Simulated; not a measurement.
# Te, HSE06: a self-consistent calculation at fixed positions

Program: an electronic-structure code (development build), plane waves with its own PAW datasets. The cell is a known structure type with other elements put in, then strained and with its atoms displaced. It was generated, and needn't be a real material.

## Input

Lengths are in Å, energies in eV and positions fractional. Keys for the starting density, mixing and convergence are left out.

```yaml
crystal:
  lattice:
    - [-0.001609, 3.06732, 3.101641]
    - [3.02192, 0.054815, 3.045217]
    - [3.080642, 3.069618, -0.003906]
  atoms:
    - { symbol: Te, position: [0.083865, 0.032427, 0.981131] }
kpoints:
  mp_grid: { grid: [3, 3, 3], shift: [0, 0, 0] }
magnetization:
  spin_polarized: false
scf:
  occupations: { method: fermi_dirac }
hamiltonian:
  pseudopotentials: { kind: paw }
  xc: hse06
basis:
  ecutwfc: 420
```

## Result

The hybrid ran on the mesh above. Its free energy and density were then corrected to a 5×5×5 mesh, by adding the change that a PBE run showed between the two meshes.

- Free energy: -6982.3668 eV per cell, -6982.3668 eV per atom (its zero depends on the PAW datasets)
- Valence electrons: 16
- k-points at the start of the run: 14
- Spin: not polarised

Electrons near each atom are the smooth valence density's integral over a sphere (radii in Å: Te 1.40). The spheres may overlap, only waves up to 11 Å⁻¹ are summed, and the values aren't ionic charges.

| Atom | Electrons |
|---|---|
| Te 1 | 13.69 |

Long-wave Fourier components of the smooth valence density, as its integral over the cell times exp(-iG·r), in electrons:

| h k l | d, Å | Re | Im |
|---|---|---|---|
| 0 0 1 | 3.554 | 10.5 | 1.25 |
| 1 0 0 | 3.550 | 9.10 | -5.30 |
| 1 1 1 | 3.548 | 8.63 | -6.06 |
| 0 1 0 | 3.463 | 10.2 | -2.10 |
| 1 1 0 | 3.075 | 7.03 | -6.30 |
| 0 1 1 | 3.051 | 9.35 | -0.80 |
| 1 0 1 | 3.040 | 8.59 | -3.72 |
| 1 0 -1 | 2.188 | 5.37 | -4.04 |
| 2 1 1 | 2.181 | 2.80 | -6.09 |
| 1 1 2 | 2.174 | 5.89 | -3.17 |
| 1 2 1 | 2.144 | 4.53 | -4.82 |
| 0 1 -1 | 2.143 | 6.26 | -2.09 |
| 1 -1 0 | 2.134 | 6.23 | -2.09 |
| 2 1 0 | 1.867 | 1.69 | -5.21 |

This state isn't known to be the ground state.
